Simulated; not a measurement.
# Cu4Y2PCl2S2H4, PBE: a self-consistent calculation at fixed positions

Program: an electronic-structure code (development build), plane waves with its own PAW datasets. The cell is a stack of two films. It was generated, and needn't be a real material.

## Input

Lengths are in Å, energies in eV and positions fractional. Keys for the starting density, mixing and convergence are left out.

```yaml
crystal:
  lattice:
    - [5.655193, -0.007468, 0.007022]
    - [-0.978509, 5.567968, -0.021324]
    - [0.009896, -0.028794, 7.944719]
  atoms:
    - { symbol: Cu, position: [0.813054, 0.091407, 0.346533] }
    - { symbol: Cu, position: [0.200164, 0.485278, 0.346687] }
    - { symbol: Cu, position: [0.949978, 0.735952, 0.216311] }
    - { symbol: Cu, position: [0.544668, 0.359177, 0.210597] }
    - { symbol: "Y", position: [0.470608, 0.846434, 0.102345] }
    - { symbol: "Y", position: [0.036516, 0.261876, 0.065104] }
    - { symbol: P, position: [0.406483, 0.362547, 0.572268] }
    - { symbol: Cl, position: [0.679728, 0.622471, 0.800823] }
    - { symbol: Cl, position: [0.211094, 0.177875, 0.874024] }
    - { symbol: S, position: [0.626877, 0.13779, 0.567328] }
    - { symbol: S, position: [0.156414, 0.589289, 0.57548] }
    - { symbol: H, position: [0.824635, 0.172025, 0.565455] }
    - { symbol: H, position: [0.613349, 0.962914, 0.579526] }
    - { symbol: H, position: [0.996075, 0.555354, 0.581795] }
    - { symbol: H, position: [0.201619, 0.764161, 0.555497] }
kpoints:
  mp_grid: { grid: [3, 3, 3], shift: [0.5, 0.5, 0.0] }
magnetization:
  spin_polarized: false
scf:
  occupations: { method: fermi_dirac }
  lower_state_search: "off"
hamiltonian:
  pseudopotentials: { kind: paw }
  xc: pbe
basis:
  ecutwfc: 420
```

## Result

- Free energy: -38957.1688 eV per cell, -2597.1446 eV per atom (its zero depends on the PAW datasets)
- Energy extrapolated to zero smearing: -38957.0867 eV per cell
- Valence electrons: 133
- k-points at the start of the run: 14
- Spin: not polarised

Electrons near each atom are the smooth valence density's integral over a sphere (radii in Å: Cu 1.40, Y 1.40, P 1.39, Cl 1.28, S 1.32, H 0.66). The spheres may overlap, only waves up to 11 Å⁻¹ are summed, and the values aren't ionic charges.

| Atom | Electrons |
|---|---|
| Cu 1 | 18.88 |
| Cu 2 | 19.28 |
| Cu 3 | 18.42 |
| Cu 4 | 18.42 |
| Y 5 | 8.75 |
| Y 6 | 9.76 |
| P 7 | 5.28 |
| Cl 8 | 6.18 |
| Cl 9 | 6.78 |
| S 10 | 6.89 |
| S 11 | 7.10 |
| H 12 | 1.09 |
| H 13 | 1.24 |
| H 14 | 1.38 |
| H 15 | 1.23 |

Long-wave Fourier components of the smooth valence density, as its integral over the cell times exp(-iG·r), in electrons:

| h k l | d, Å | Re | Im |
|---|---|---|---|
| 0 0 1 | 7.944 | -6.24 | -56.4 |
| 1 0 0 | 5.569 | 7.98 | 3.86 |
| 0 1 0 | 5.567 | -15.7 | -13.2 |
| 0 1 -1 | 4.574 | 7.41 | -3.47 |
| 1 0 1 | 4.562 | 3.80 | -10.9 |
| 1 0 -1 | 4.557 | -11.4 | 9.71 |
| 0 1 1 | 4.543 | 0.58 | 13.1 |
| 1 -1 0 | 4.333 | 2.71 | 11.7 |
| 0 0 2 | 3.972 | -29.6 | 1.46 |
| 1 -1 1 | 3.814 | 16.9 | -14.5 |
| 1 -1 -1 | 3.793 | 10.0 | -19.7 |
| 1 1 0 | 3.633 | 4.85 | 38.1 |
| 1 1 -1 | 3.309 | -45.1 | -15.2 |
| 1 1 1 | 3.299 | 28.2 | -41.0 |

This state isn't known to be the ground state.
